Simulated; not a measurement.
# Hf4CuSi4, PBE: a self-consistent calculation at fixed positions

Program: an electronic-structure code (development build), plane waves with its own PAW datasets. The cell is strained, with displaced atoms. It was generated, and needn't be a real material.

## Input

Lengths are in Å, energies in eV and positions fractional. Keys for the starting density, mixing and convergence are left out.

```yaml
crystal:
  lattice:
    - [-0.013545, 3.897746, -0.012019]
    - [4.909392, -1.966382, 0.104907]
    - [-2.094681, 1.981815, -8.474287]
  atoms:
    - { symbol: Hf, position: [0.13245, 0.836866, 0.629127] }
    - { symbol: Hf, position: [0.910349, 0.151158, 0.382033] }
    - { symbol: Hf, position: [0.765423, 0.355826, 0.850159] }
    - { symbol: Hf, position: [0.248626, 0.660343, 0.161362] }
    - { symbol: Cu, position: [0.969893, 0.045255, 0.004864] }
    - { symbol: Si, position: [0.353817, 0.379995, 0.613729] }
    - { symbol: Si, position: [0.612015, 0.60704, 0.391895] }
    - { symbol: Si, position: [0.469402, 0.76731, 0.84585] }
    - { symbol: Si, position: [0.552586, 0.24473, 0.163829] }
kpoints:
  mp_grid: { grid: [5, 4, 2], shift: [0.5, 0.0, 0.5] }
magnetization:
  spin_polarized: false
scf:
  occupations: { method: fermi_dirac, width: 0.0758 }
  lower_state_search: "off"
hamiltonian:
  pseudopotentials: { kind: paw }
  xc: pbe
basis:
  ecutwfc: 420
```

## Result

- Free energy: -72059.6129 eV per cell, -8006.6237 eV per atom (its zero depends on the PAW datasets)
- Energy extrapolated to zero smearing: -72059.5841 eV per cell
- Valence electrons: 139
- k-points at the start of the run: 20
- Spin: not polarised

Electrons near each atom are the smooth valence density's integral over a sphere (radii in Å: Hf 1.40, Cu 1.40, Si 1.40). The spheres may overlap, only waves up to 11 Å⁻¹ are summed, and the values aren't ionic charges.

| Atom | Electrons |
|---|---|
| Hf 1 | 23.95 |
| Hf 2 | 23.96 |
| Hf 3 | 23.91 |
| Hf 4 | 23.90 |
| Cu 5 | 18.75 |
| Si 6 | 3.67 |
| Si 7 | 3.70 |
| Si 8 | 3.61 |
| Si 9 | 3.75 |

Long-wave Fourier components of the smooth valence density, as its integral over the cell times exp(-iG·r), in electrons:

| h k l | d, Å | Re | Im |
|---|---|---|---|
| 0 0 1 | 8.424 | 9.17 | -0.34 |
| 0 1 0 | 4.736 | 11.8 | -2.74 |
| 0 1 -1 | 4.678 | -13.7 | -2.99 |
| 0 0 2 | 4.212 | 0.54 | 0.15 |
| 0 1 1 | 3.736 | -8.82 | -5.97 |
| 0 1 -2 | 3.652 | -32.9 | -7.21 |
| 1 -1 1 | 3.609 | 36.4 | 0.61 |
| 1 0 0 | 3.587 | 41.3 | -1.14 |
| 1 -1 0 | 3.458 | -20.4 | 7.84 |
| 1 0 1 | 3.454 | -16.3 | 5.88 |
| 1 -1 2 | 3.193 | 6.85 | 13.0 |
| 1 0 -1 | 3.166 | 7.98 | 6.69 |
| 1 0 2 | 2.909 | -38.9 | 9.62 |
| 1 -1 -1 | 2.903 | -39.2 | 8.38 |

This state isn't known to be the ground state.
